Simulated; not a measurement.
# Pd4Pt12, PBE: a self-consistent calculation at fixed positions

Program: an electronic-structure code (development build), plane waves with its own PAW datasets. The cell is a known structure type with other elements put in, at an estimated volume. It was generated, and needn't be a real material.

## Input

Lengths are in Å, energies in eV and positions fractional. Keys for the starting density, mixing and convergence are left out.

```yaml
crystal:
  lattice:
    - [5.404797, 0.0, 0.0]
    - [0.0, 5.404797, 0.0]
    - [0.0, 0.0, 7.788723]
  atoms:
    - { symbol: Pd, position: [0.0, 0.5, 0.258] }
    - { symbol: Pd, position: [0.5, 0.0, 0.258] }
    - { symbol: Pd, position: [0.5, 0.0, 0.742] }
    - { symbol: Pd, position: [0.0, 0.5, 0.742] }
    - { symbol: Pt, position: [0.231, 0.731, 0.0] }
    - { symbol: Pt, position: [0.269, 0.231, 0.0] }
    - { symbol: Pt, position: [0.769, 0.269, 0.0] }
    - { symbol: Pt, position: [0.731, 0.769, 0.0] }
    - { symbol: Pt, position: [0.0, 0.0, 0.251] }
    - { symbol: Pt, position: [0.5, 0.5, 0.749] }
    - { symbol: Pt, position: [0.0, 0.0, 0.749] }
    - { symbol: Pt, position: [0.5, 0.5, 0.251] }
    - { symbol: Pt, position: [0.29, 0.79, 0.5] }
    - { symbol: Pt, position: [0.21, 0.29, 0.5] }
    - { symbol: Pt, position: [0.71, 0.21, 0.5] }
    - { symbol: Pt, position: [0.79, 0.71, 0.5] }
kpoints:
  mp_grid: { grid: [4, 4, 3], shift: [0.5, 0.5, 0.5] }
magnetization:
  spin_polarized: false
scf:
  occupations: { method: fermi_dirac }
  lower_state_search: "off"
hamiltonian:
  pseudopotentials: { kind: paw }
  xc: pbe
basis:
  ecutwfc: 420
```

## Result

- Free energy: -178164.9968 eV per cell, -11135.3123 eV per atom (its zero depends on the PAW datasets)
- Energy extrapolated to zero smearing: -178164.5856 eV per cell
- Valence electrons: 288
- k-points at the start of the run: 6
- Spin: not polarised

Electrons near each atom are the smooth valence density's integral over a sphere (radii in Å: Pd 1.40, Pt 1.40). The spheres may overlap, only waves up to 11 Å⁻¹ are summed, and the values aren't ionic charges.

| Atom | Electrons |
|---|---|
| Pd 1 | 17.72 |
| Pd 2 | 17.72 |
| Pd 3 | 17.72 |
| Pd 4 | 17.72 |
| Pt 5 | 17.17 |
| Pt 6 | 17.17 |
| Pt 7 | 17.17 |
| Pt 8 | 17.17 |
| Pt 9 | 17.17 |
| Pt 10 | 17.17 |
| Pt 11 | 17.17 |
| Pt 12 | 17.17 |
| Pt 13 | 17.28 |
| Pt 14 | 17.28 |
| Pt 15 | 17.28 |
| Pt 16 | 17.28 |

Long-wave Fourier components of the smooth valence density, as its integral over the cell times exp(-iG·r), in electrons:

| h k l | d, Å | Re | Im |
|---|---|---|---|
| 0 0 1 | 7.789 | -3.78 | 0.00 |
| 0 0 2 | 3.894 | -2.05 | 0.00 |
| 1 1 0 | 3.822 | -6.32 | 0.00 |
| 1 -1 0 | 3.822 | -6.32 | 0.00 |
| 1 1 1 | 3.431 | 4.57 | 0.00 |
| 1 1 -1 | 3.431 | 4.57 | 0.00 |
| 1 -1 1 | 3.431 | 4.57 | 0.00 |
| 1 -1 -1 | 3.431 | 4.57 | 0.00 |
| 1 1 2 | 2.728 | 0.28 | 0.00 |
| 1 1 -2 | 2.728 | 0.28 | 0.00 |
| 1 -1 2 | 2.728 | 0.28 | 0.00 |
| 1 -1 -2 | 2.728 | 0.28 | 0.00 |
| 0 2 0 | 2.702 | 9.42 | 0.00 |
| 2 0 0 | 2.702 | 9.42 | 0.00 |

This state isn't known to be the ground state.
